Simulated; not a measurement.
# P4Fe2, r2SCAN: a self-consistent calculation at fixed positions

Program: an electronic-structure code (development build), plane waves with its own PAW datasets. The cell is a known structure type with other elements put in, at an estimated volume. It was generated, and needn't be a real material.

## Input

Lengths are in Å, energies in eV and positions fractional. Keys for the starting density, mixing and convergence are left out.

```yaml
crystal:
  lattice:
    - [0.0, 3.043554, 0.0]
    - [4.119431, -1.521777, 0.0]
    - [-0.616445, 1.521777, -6.199069]
  atoms:
    - { symbol: P, position: [0.6017, 0.8029, 0.5995] }
    - { symbol: P, position: [0.3983, 0.1971, 0.4005] }
    - { symbol: P, position: [0.1437, 0.2586, 0.9712] }
    - { symbol: P, position: [0.8563, 0.7414, 0.0288] }
    - { symbol: Fe, position: [0.8426, 0.3894, 0.7042] }
    - { symbol: Fe, position: [0.1574, 0.6106, 0.2958] }
kpoints:
  mp_grid: { grid: [6, 5, 3], shift: [0.0, 0.0, 0.0] }
magnetization:
  spin_polarized: false
scf:
  occupations: { method: fermi_dirac }
  lower_state_search: "off"
hamiltonian:
  pseudopotentials: { kind: paw }
  xc: r2scan
basis:
  ecutwfc: 500
```

## Result

- Free energy: -12007.9957 eV per cell, -2001.3326 eV per atom (its zero depends on the PAW datasets)
- Energy extrapolated to zero smearing: -12007.9269 eV per cell
- Valence electrons: 52
- k-points at the start of the run: 46
- Spin: not polarised

Electrons near each atom are the smooth valence density's integral over a sphere (radii in Å: P 1.39, Fe 1.40). The spheres may overlap, only waves up to 11 Å⁻¹ are summed, and the values aren't ionic charges.

| Atom | Electrons |
|---|---|
| P 1 | 4.69 |
| P 2 | 4.69 |
| P 3 | 4.91 |
| P 4 | 4.91 |
| Fe 5 | 16.28 |
| Fe 6 | 16.28 |

Long-wave Fourier components of the smooth valence density, as the integral over the cell of the density times exp(-iG·r), in electrons:

| h k l | d, Å | Re | Im |
|---|---|---|---|
| 0 0 1 | 6.199 | -6.98 | 0.00 |
| 0 1 0 | 4.099 | -18.8 | 0.00 |
| 0 1 -1 | 3.586 | -9.73 | 0.00 |
| 0 1 1 | 3.273 | 17.2 | 0.00 |
| 0 0 2 | 3.099 | -15.1 | 0.00 |
| 1 0 0 | 2.802 | 11.6 | 0.00 |
| 1 -1 1 | 2.802 | 11.6 | 0.00 |
| 1 0 1 | 2.760 | -17.9 | 0.00 |
| 1 -1 0 | 2.760 | -17.9 | 0.00 |
| 0 1 -2 | 2.599 | 18.0 | 0.00 |
| 1 0 -1 | 2.387 | 15.3 | 0.00 |
| 1 -1 2 | 2.387 | 15.3 | 0.00 |
| 0 1 2 | 2.362 | 8.08 | 0.00 |
| 1 0 2 | 2.311 | 1.63 | 0.00 |

This state isn't known to be the ground state. Spin polarisation was switched off, and a magnetic state may lie much lower.
